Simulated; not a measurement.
# Ir6P6Sr3, r2SCAN: a self-consistent calculation at fixed positions

Program: an electronic-structure code (development build), plane waves with its own PAW datasets. The cell is a known structure type with other elements put in, then strained and with its atoms displaced. It was generated, and needn't be a real material.

## Input

Lengths are in Å, energies in eV and positions fractional. Keys for the starting density, mixing and convergence are left out.

```yaml
crystal:
  lattice:
    - [6.775127, 0.003323, 0.010588]
    - [-3.384686, 5.863216, 0.010989]
    - [0.011262, 0.019999, 7.203284]
  atoms:
    - { symbol: Ir, position: [0.134447, 0.99619, 0.16345] }
    - { symbol: Ir, position: [0.992082, 0.127299, 0.82732] }
    - { symbol: Ir, position: [0.869082, 0.870714, 0.496421] }
    - { symbol: Ir, position: [0.528345, 0.998065, 0.664872] }
    - { symbol: Ir, position: [0.002146, 0.531028, 0.335937] }
    - { symbol: Ir, position: [0.485678, 0.490819, 0.00024] }
    - { symbol: P, position: [0.23995, 0.899783, 0.45653] }
    - { symbol: P, position: [0.109116, 0.340472, 0.125639] }
    - { symbol: P, position: [0.655499, 0.774276, 0.78606] }
    - { symbol: P, position: [0.886412, 0.228822, 0.537241] }
    - { symbol: P, position: [0.345576, 0.119082, 0.878836] }
    - { symbol: P, position: [0.765052, 0.657101, 0.212484] }
    - { symbol: Sr, position: [0.606597, 0.006663, 0.171659] }
    - { symbol: Sr, position: [0.000166, 0.612044, 0.839938] }
    - { symbol: Sr, position: [0.39591, 0.395931, 0.498226] }
kpoints:
  mp_grid: { grid: [3, 3, 3], shift: [0.0, 0.0, 0.0] }
magnetization:
  spin_polarized: false
scf:
  occupations: { method: cold, width: 0.0129 }
  lower_state_search: "off"
hamiltonian:
  pseudopotentials: { kind: paw }
  xc: r2scan
basis:
  ecutwfc: 500
```

## Result

- Free energy: -86927.6252 eV per cell, -5795.1750 eV per atom (its zero depends on the PAW datasets)
- Energy extrapolated to zero smearing: -86927.6252 eV per cell
- Valence electrons: 162
- k-points at the start of the run: 14
- Spin: not polarised

Electrons near each atom are the smooth valence density's integral over a sphere (radii in Å: Ir 1.40, P 1.39, Sr 1.40). The spheres may overlap, only waves up to 11 Å⁻¹ are summed, and the values aren't ionic charges.

| Atom | Electrons |
|---|---|
| Ir 1 | 16.16 |
| Ir 2 | 16.14 |
| Ir 3 | 16.18 |
| Ir 4 | 16.34 |
| Ir 5 | 16.27 |
| Ir 6 | 16.29 |
| P 7 | 5.09 |
| P 8 | 4.96 |
| P 9 | 5.28 |
| P 10 | 5.16 |
| P 11 | 5.00 |
| P 12 | 5.17 |
| Sr 13 | 8.09 |
| Sr 14 | 8.07 |
| Sr 15 | 8.09 |

Long-wave Fourier components of the smooth valence density, as the integral over the cell of the density times exp(-iG·r), in electrons:

| h k l | d, Å | Re | Im |
|---|---|---|---|
| 0 0 1 | 7.203 | -0.72 | -0.53 |
| 1 0 0 | 5.869 | 17.6 | 1.77 |
| 0 1 0 | 5.865 | 19.1 | 2.26 |
| 1 -1 0 | 5.864 | 17.8 | 0.30 |
| 1 0 1 | 4.562 | -15.5 | -24.5 |
| 0 1 1 | 4.560 | -0.88 | 2.86 |
| 1 -1 -1 | 4.548 | 30.4 | -1.32 |
| 1 -1 1 | 4.548 | -0.58 | -0.38 |
| 1 0 -1 | 4.538 | 0.18 | 1.04 |
| 0 1 -1 | 4.536 | -15.6 | -24.1 |
| 0 0 2 | 3.602 | 0.35 | 0.50 |
| 1 1 0 | 3.388 | -7.50 | 6.57 |
| 2 -1 0 | 3.388 | -10.6 | -6.56 |
| 1 -2 0 | 3.385 | -10.1 | 6.06 |

This state isn't known to be the ground state.
